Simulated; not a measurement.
# TmHg, r2SCAN: a self-consistent calculation at fixed positions

Program: an electronic-structure code (development build), plane waves with its own PAW datasets. The cell is a known structure type with other elements put in, then strained and with its atoms displaced. It was generated, and needn't be a real material.

## Input

Lengths are in Å, energies in eV and positions fractional. Keys for the starting density, mixing and convergence are left out.

```yaml
crystal:
  lattice:
    - [3.503214, -0.003767, 0.007665]
    - [-0.003767, 3.53869, -0.008367]
    - [0.007665, -0.008367, 3.539565]
  atoms:
    - { symbol: Tm, position: [0.003101, 0.065919, 0.018834] }
    - { symbol: Hg, position: [0.43264, 0.566858, 0.524968] }
kpoints:
  mp_grid: { grid: [5, 5, 5], shift: [0.5, 0.5, 0.5] }
magnetization:
  spin_polarized: false
scf:
  occupations: { method: fermi_dirac }
  lower_state_search: standard
hamiltonian:
  pseudopotentials: { kind: paw }
  xc: r2scan
basis:
  ecutwfc: 500
```

## Result

- Free energy: -26750.7343 eV per cell, -13375.3672 eV per atom (its zero depends on the PAW datasets)
- Energy extrapolated to zero smearing: -26750.5890 eV per cell
- Valence electrons: 43
- k-points at the start of the run: 63
- Spin: not polarised

Electrons near each atom are the smooth valence density's integral over a sphere (radii in Å: Tm 1.40, Hg 1.40). The spheres may overlap, only waves up to 11 Å⁻¹ are summed, and the values aren't ionic charges.

| Atom | Electrons |
|---|---|
| Tm 1 | 21.01 |
| Hg 2 | 18.87 |

Long-wave Fourier components of the smooth valence density, as the integral over the cell of the density times exp(-iG·r), in electrons:

| h k l | d, Å | Re | Im |
|---|---|---|---|
| 0 0 1 | 3.539 | 3.09 | 0.18 |
| 0 1 0 | 3.539 | 2.81 | -1.15 |
| 1 0 0 | 3.503 | 4.29 | -6.14 |
| 0 1 -1 | 2.508 | 23.6 | -6.83 |
| 0 1 1 | 2.497 | 20.8 | -12.8 |
| 1 0 1 | 2.495 | 23.9 | 0.82 |
| 1 -1 0 | 2.492 | 19.8 | 13.2 |
| 1 1 0 | 2.487 | 23.1 | -5.84 |
| 1 0 -1 | 2.485 | 22.6 | 7.07 |
| 1 -1 1 | 2.044 | 5.40 | -1.76 |
| 1 1 -1 | 2.035 | 3.58 | -4.96 |
| 1 1 1 | 2.035 | 2.38 | -5.06 |
| 1 -1 -1 | 2.032 | 6.15 | -0.76 |
| 0 0 2 | 1.770 | 15.8 | -4.31 |

This state isn't known to be the ground state. Spin polarisation was switched off, and a magnetic state may lie much lower.
